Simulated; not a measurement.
# Cu2Al2Br8, PBE: a self-consistent calculation at fixed positions

Program: an electronic-structure code (development build), plane waves with its own PAW datasets. The cell is strained, with displaced atoms. It was generated, and needn't be a real material.

## Input

Lengths are in Å, energies in eV and positions fractional. Keys for the starting density, mixing and convergence are left out.

```yaml
crystal:
  lattice:
    - [5.726211, 0.003695, -0.00252]
    - [0.003695, 5.691344, -0.003045]
    - [-0.004662, -0.005633, 10.622401]
  atoms:
    - { symbol: Cu, position: [0.531325, 0.472448, 0.502219] }
    - { symbol: Cu, position: [0.497202, 0.471189, 0.002444] }
    - { symbol: Al, position: [0.506179, 0.997756, 0.268291] }
    - { symbol: Al, position: [0.993923, 0.479972, 0.736061] }
    - { symbol: Br, position: [0.72739, 0.217366, 0.362712] }
    - { symbol: Br, position: [0.239435, 0.249227, 0.642181] }
    - { symbol: Br, position: [0.237101, 0.774221, 0.377837] }
    - { symbol: Br, position: [0.785998, 0.74833, 0.639896] }
    - { symbol: Br, position: [0.732153, 0.783854, 0.115508] }
    - { symbol: Br, position: [0.214803, 0.746953, 0.877842] }
    - { symbol: Br, position: [0.250529, 0.242683, 0.127036] }
    - { symbol: Br, position: [0.778138, 0.252983, 0.86701] }
kpoints:
  mp_grid: { grid: [3, 3, 2], shift: [0.0, 0.0, 0.5] }
magnetization:
  spin_polarized: false
scf:
  occupations: { method: fermi_dirac }
  lower_state_search: "off"
hamiltonian:
  pseudopotentials: { kind: paw }
  xc: pbe
basis:
  ecutwfc: 420
```

## Result

- Free energy: -36599.4847 eV per cell, -3049.9571 eV per atom (its zero depends on the PAW datasets)
- Energy extrapolated to zero smearing: -36599.4847 eV per cell
- Valence electrons: 100
- k-points at the start of the run: 9
- Spin: not polarised

Electrons near each atom are the smooth valence density's integral over a sphere (radii in Å: Cu 1.40, Al 1.40, Br 1.40). The spheres may overlap, only waves up to 11 Å⁻¹ are summed, and the values aren't ionic charges.

| Atom | Electrons |
|---|---|
| Cu 1 | 18.30 |
| Cu 2 | 18.42 |
| Al 3 | 2.61 |
| Al 4 | 2.69 |
| Br 5 | 6.32 |
| Br 6 | 6.22 |
| Br 7 | 6.11 |
| Br 8 | 6.19 |
| Br 9 | 6.12 |
| Br 10 | 6.10 |
| Br 11 | 6.13 |
| Br 12 | 6.19 |

Long-wave Fourier components of the smooth valence density, as the integral over the cell of the density times exp(-iG·r), in electrons:

| h k l | d, Å | Re | Im |
|---|---|---|---|
| 0 0 1 | 10.622 | 0.96 | 0.98 |
| 1 0 0 | 5.726 | -31.7 | 2.93 |
| 0 1 0 | 5.691 | -31.2 | -6.30 |
| 0 0 2 | 5.311 | 28.6 | -0.78 |
| 1 0 -1 | 5.042 | 0.08 | -9.53 |
| 1 0 1 | 5.039 | -0.28 | 3.08 |
| 0 1 -1 | 5.019 | -0.25 | 5.20 |
| 0 1 1 | 5.014 | -0.57 | -5.47 |
| 1 1 0 | 4.039 | 29.7 | 4.89 |
| 1 -1 0 | 4.034 | 28.9 | -8.86 |
| 1 0 -2 | 3.896 | -31.9 | 0.97 |
| 1 0 2 | 3.892 | -31.8 | 3.33 |
| 0 1 -2 | 3.885 | -30.9 | -5.15 |
| 0 1 2 | 3.881 | -31.8 | -1.90 |

This state isn't known to be the ground state.
